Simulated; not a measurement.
# Ba2BiYO6, PBE: a self-consistent calculation at fixed positions

Program: an electronic-structure code (development build), plane waves with its own PAW datasets. The cell is strained, with displaced atoms. It was generated, and needn't be a real material.

## Input

Lengths are in Å, energies in eV and positions fractional. Keys for the starting density, mixing and convergence are left out.

```yaml
crystal:
  lattice:
    - [-0.025715, 4.276822, 4.29504]
    - [4.078261, 0.07845, 4.190875]
    - [4.174851, 4.269247, -0.01814]
  atoms:
    - { symbol: Ba, position: [0.249371, 0.261367, 0.256541] }
    - { symbol: Ba, position: [0.759051, 0.73823, 0.763528] }
    - { symbol: Bi, position: [0.994808, 0.002131, 0.012238] }
    - { symbol: "Y", position: [0.497253, 0.49016, 0.508553] }
    - { symbol: O, position: [0.750555, 0.250182, 0.258549] }
    - { symbol: O, position: [0.248385, 0.761697, 0.219474] }
    - { symbol: O, position: [0.222529, 0.751663, 0.779639] }
    - { symbol: O, position: [0.751796, 0.267286, 0.743248] }
    - { symbol: O, position: [0.248437, 0.274038, 0.751962] }
    - { symbol: O, position: [0.782619, 0.741097, 0.254815] }
kpoints:
  mp_grid: { grid: [4, 4, 4], shift: [0.5, 0.0, 0.5] }
magnetization:
  spin_polarized: false
scf:
  occupations: { method: cold, width: 0.0268 }
  lower_state_search: "off"
hamiltonian:
  pseudopotentials: { kind: paw }
  xc: pbe
basis:
  ecutwfc: 420
```

## Result

- Free energy: -31556.7443 eV per cell, -3155.6744 eV per atom (its zero depends on the PAW datasets)
- Energy extrapolated to zero smearing: -31556.7443 eV per cell
- Valence electrons: 82
- k-points at the start of the run: 32
- Spin: not polarised

Electrons near each atom are the smooth valence density's integral over a sphere (radii in Å: Ba 1.40, Bi 1.40, Y 1.40, O 0.95). The spheres may overlap, only waves up to 11 Å⁻¹ are summed, and the values aren't ionic charges.

| Atom | Electrons |
|---|---|
| Ba 1 | 7.38 |
| Ba 2 | 7.38 |
| Bi 3 | 13.47 |
| Y 4 | 9.60 |
| O 5 | 5.76 |
| O 6 | 5.75 |
| O 7 | 5.73 |
| O 8 | 5.70 |
| O 9 | 5.72 |
| O 10 | 5.72 |

Long-wave Fourier components of the smooth valence density, as the integral over the cell of the density times exp(-iG·r), in electrons:

| h k l | d, Å | Re | Im |
|---|---|---|---|
| 1 0 0 | 4.910 | 5.91 | 0.17 |
| 0 0 1 | 4.901 | 4.96 | -0.41 |
| 1 1 1 | 4.870 | 4.57 | -0.81 |
| 0 1 0 | 4.751 | 1.02 | -0.53 |
| 1 1 0 | 4.250 | 17.0 | 2.46 |
| 1 0 1 | 4.233 | 17.1 | -2.60 |
| 0 1 1 | 4.138 | 17.0 | 0.69 |
| 2 1 1 | 3.030 | 11.3 | 1.80 |
| 1 0 -1 | 3.009 | 11.1 | -0.73 |
| 1 1 2 | 2.985 | 10.8 | -3.72 |
| 0 1 -1 | 2.969 | 10.7 | 4.66 |
| 1 -1 0 | 2.933 | 10.2 | -2.12 |
| 1 2 1 | 2.922 | 10.4 | 1.08 |
| 2 1 0 | 2.587 | 3.05 | 0.32 |

This state isn't known to be the ground state.
